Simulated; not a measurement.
# Cu6S6, a composed functional: a self-consistent calculation at fixed positions

Program: an electronic-structure code (development build), plane waves with its own PAW datasets. The cell matches entry 1010955 of the Crystallography Open Database, at 0.975 times its volume per atom.

## Input

Lengths are in Å, energies in eV and positions fractional. Keys for the starting density, mixing and convergence are left out.

```yaml
crystal:
  lattice:
    - [3.767742, 0.0, 0.0]
    - [-1.883871, 3.262964, 0.0]
    - [0.0, 0.0, 16.260773]
  atoms:
    - { symbol: Cu, position: [0.3333, 0.6667, 0.107] }
    - { symbol: Cu, position: [0.6666, 0.3333, 0.607] }
    - { symbol: Cu, position: [0.3333, 0.6667, 0.393] }
    - { symbol: Cu, position: [0.6667, 0.3334, 0.893] }
    - { symbol: Cu, position: [0.3333, 0.6667, 0.75] }
    - { symbol: Cu, position: [0.6666, 0.3333, 0.25] }
    - { symbol: S, position: [0.0, 0.0, 0.0625] }
    - { symbol: S, position: [0.0, 0.0, 0.5625] }
    - { symbol: S, position: [0.0, 0.0, 0.4375] }
    - { symbol: S, position: [0.0, 0.0, 0.9375] }
    - { symbol: S, position: [0.3333, 0.6667, 0.25] }
    - { symbol: S, position: [0.6666, 0.3333, 0.75] }
kpoints:
  mp_grid: { grid: [6, 6, 2], shift: [0.0, 0.0, 0.5] }
magnetization:
  spin_polarized: false
scf:
  occupations: { method: fermi_dirac }
  lower_state_search: "off"
hamiltonian:
  pseudopotentials: { kind: paw }
  xc:
    exchange: { pbe: { weight: 1.0, kappa: 0.53, mu: 0.1021 } }
    correlation: pbesol
basis:
  ecutwfc: 420
```

## Result

- Free energy: -44745.1161 eV per cell, -3728.7597 eV per atom (its zero depends on the PAW datasets)
- Energy extrapolated to zero smearing: -44745.0426 eV per cell
- Valence electrons: 150
- k-points at the start of the run: 36
- Spin: not polarised

Electrons near each atom are the smooth valence density's integral over a sphere (radii in Å: Cu 1.40, S 1.32). The spheres may overlap, only waves up to 11 Å⁻¹ are summed, and the values aren't ionic charges.

| Atom | Electrons |
|---|---|
| Cu 1 | 18.81 |
| Cu 2 | 18.82 |
| Cu 3 | 18.82 |
| Cu 4 | 18.81 |
| Cu 5 | 18.98 |
| Cu 6 | 18.98 |
| S 7 | 5.56 |
| S 8 | 5.56 |
| S 9 | 5.56 |
| S 10 | 5.56 |
| S 11 | 5.64 |
| S 12 | 5.64 |

Long-wave Fourier components of the smooth valence density, as its integral over the cell times exp(-iG·r), in electrons:

| h k l | d, Å | Re | Im |
|---|---|---|---|
| 0 0 2 | 8.130 | -15.7 | 0.00 |
| 0 0 4 | 4.065 | -18.3 | 0.00 |
| 0 1 0 | 3.263 | -36.6 | 0.00 |
| 1 0 0 | 3.263 | -36.6 | -0.01 |
| 1 -1 0 | 3.263 | -36.6 | -0.02 |
| 0 1 1 | 3.199 | 11.3 | 0.00 |
| 0 1 -1 | 3.199 | -11.3 | 0.01 |
| 1 0 1 | 3.199 | -11.3 | 0.01 |
| 1 0 -1 | 3.199 | 11.3 | 0.00 |
| 1 -1 1 | 3.199 | 11.3 | 0.00 |
| 1 -1 -1 | 3.199 | -11.3 | 0.00 |
| 0 1 2 | 3.028 | 17.9 | -0.01 |
| 0 1 -2 | 3.028 | 17.9 | 0.01 |
| 1 0 2 | 3.028 | 17.9 | 0.01 |

This state isn't known to be the ground state.
